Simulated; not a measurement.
# NbRu, PBE with spin-orbit coupling: a self-consistent calculation at fixed positions

Program: an electronic-structure code (development build), plane waves with its own PAW datasets. The cell matches entry 1538200 of the Crystallography Open Database, at 1.035 times its volume per atom.

## Input

Lengths are in Å, energies in eV and positions fractional. Keys for the starting density, mixing and convergence are left out.

```yaml
crystal:
  lattice:
    - [3.034951, 0.0, 0.0]
    - [0.0, 3.034951, 0.0]
    - [0.0, 0.0, 3.419378]
  atoms:
    - { symbol: Nb, position: [0.0, 0.0, 0.0] }
    - { symbol: Ru, position: [0.5, 0.5, 0.5] }
kpoints:
  mp_grid: { grid: [6, 6, 5], shift: [0.0, 0.0, 0.5] }
magnetization:
  noncollinear: true
  spin_orbit: true
scf:
  occupations: { method: fermi_dirac }
hamiltonian:
  pseudopotentials: { kind: paw_fr }
  xc: pbe
basis:
  ecutwfc: 420
```

## Result

- Free energy: -10433.9703 eV per cell, -5216.9852 eV per atom (its zero depends on the PAW datasets)
- Energy extrapolated to zero smearing: -10433.9335 eV per cell
- Valence electrons: 29
- k-points at the start of the run: 30
- Spin: spinor wavefunctions, with every site's spin moment under 0.01 μB

Electrons near each atom are the smooth valence density's integral over a sphere (radii in Å: Nb 1.40, Ru 1.40). The spheres may overlap, only waves up to 11 Å⁻¹ are summed, and the values aren't ionic charges.

| Atom | Electrons |
|---|---|
| Nb 1 | 11.49 |
| Ru 2 | 15.35 |

Long-wave Fourier components of the smooth valence density, as its integral over the cell times exp(-iG·r), in electrons:

| h k l | d, Å | Re | Im |
|---|---|---|---|
| 0 0 1 | 3.419 | -3.03 | 0.00 |
| 0 1 0 | 3.035 | -2.92 | 0.00 |
| 1 0 0 | 3.035 | -2.92 | 0.00 |
| 0 1 1 | 2.270 | 11.6 | 0.00 |
| 0 1 -1 | 2.270 | 11.6 | 0.00 |
| 1 0 1 | 2.270 | 11.6 | 0.00 |
| 1 0 -1 | 2.270 | 11.6 | 0.00 |
| 1 1 0 | 2.146 | 10.6 | 0.00 |
| 1 -1 0 | 2.146 | 10.6 | 0.00 |
| 1 1 1 | 1.818 | -1.77 | 0.00 |
| 1 1 -1 | 1.818 | -1.77 | 0.00 |
| 1 -1 1 | 1.818 | -1.77 | 0.00 |
| 1 -1 -1 | 1.818 | -1.77 | 0.00 |
| 0 0 2 | 1.710 | 6.80 | 0.00 |

This state isn't known to be the ground state.
